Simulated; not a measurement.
# NS2Cl6Sb, PBE: a self-consistent calculation at fixed positions

Program: an electronic-structure code (development build), plane waves with its own PAW datasets. The cell is strained, with displaced atoms. It was generated, and needn't be a real material.

## Input

Lengths are in Å, energies in eV and positions fractional. Keys for the starting density, mixing and convergence are left out.

```yaml
crystal:
  lattice:
    - [-0.042633, 0.045487, 6.691447]
    - [4.898372, -4.05992, 3.292029]
    - [4.974136, 4.098548, -3.348102]
  atoms:
    - { symbol: "N", position: [0.999068, 0.516056, 0.505952] }
    - { symbol: S, position: [0.150854, 0.341232, 0.673252] }
    - { symbol: S, position: [0.794196, 0.668967, 0.288271] }
    - { symbol: Cl, position: [0.284474, 0.717686, 0.270654] }
    - { symbol: Cl, position: [0.701216, 0.28876, 0.713639] }
    - { symbol: Sb, position: [0.010933, 0.00464, 0.990987] }
    - { symbol: Cl, position: [0.243599, 0.156238, 0.199485] }
    - { symbol: Cl, position: [0.240872, 0.839943, 0.788443] }
    - { symbol: Cl, position: [0.753489, 0.183551, 0.163947] }
    - { symbol: Cl, position: [0.744692, 0.831052, 0.804566] }
kpoints:
  mp_grid: { grid: [4, 3, 3], shift: [0.0, 0.5, 0.0] }
magnetization:
  spin_polarized: false
scf:
  occupations: { method: fermi_dirac }
  lower_state_search: "off"
hamiltonian:
  pseudopotentials: { kind: paw }
  xc: pbe
basis:
  ecutwfc: 420
```

## Result

- Free energy: -15151.6849 eV per cell, -1515.1685 eV per atom (its zero depends on the PAW datasets)
- Energy extrapolated to zero smearing: -15151.6846 eV per cell
- Valence electrons: 74
- k-points at the start of the run: 19
- Spin: not polarised

Electrons near each atom are the smooth valence density's integral over a sphere (radii in Å: N 1.02, S 1.32, Cl 1.28, Sb 1.40). The spheres may overlap, only waves up to 11 Å⁻¹ are summed, and the values aren't ionic charges.

| Atom | Electrons |
|---|---|
| N 1 | 5.48 |
| S 2 | 6.15 |
| S 3 | 5.63 |
| Cl 4 | 6.24 |
| Cl 5 | 6.24 |
| Sb 6 | 13.30 |
| Cl 7 | 6.28 |
| Cl 8 | 6.16 |
| Cl 9 | 6.20 |
| Cl 10 | 6.18 |

Long-wave Fourier components of the smooth valence density, as its integral over the cell times exp(-iG·r), in electrons:

| h k l | d, Å | Re | Im |
|---|---|---|---|
| 0 0 1 | 6.334 | 11.2 | 0.94 |
| 0 1 0 | 6.284 | 12.6 | 0.18 |
| 1 0 -1 | 5.570 | 10.7 | -0.29 |
| 1 1 0 | 5.508 | 11.0 | -3.00 |
| 1 0 0 | 5.218 | 17.6 | -0.09 |
| 1 1 -1 | 5.152 | 20.1 | -1.54 |
| 0 1 1 | 4.936 | 20.9 | 0.05 |
| 0 1 -1 | 4.102 | 19.8 | -1.55 |
| 1 -1 -1 | 3.594 | 14.3 | 0.29 |
| 1 0 -2 | 3.590 | 13.5 | 0.54 |
| 1 1 1 | 3.578 | 13.0 | -0.39 |
| 1 2 0 | 3.539 | 14.6 | -3.37 |
| 2 1 -1 | 3.345 | 10.6 | -0.54 |
| 1 0 1 | 3.314 | 2.13 | 1.40 |

This state isn't known to be the ground state.
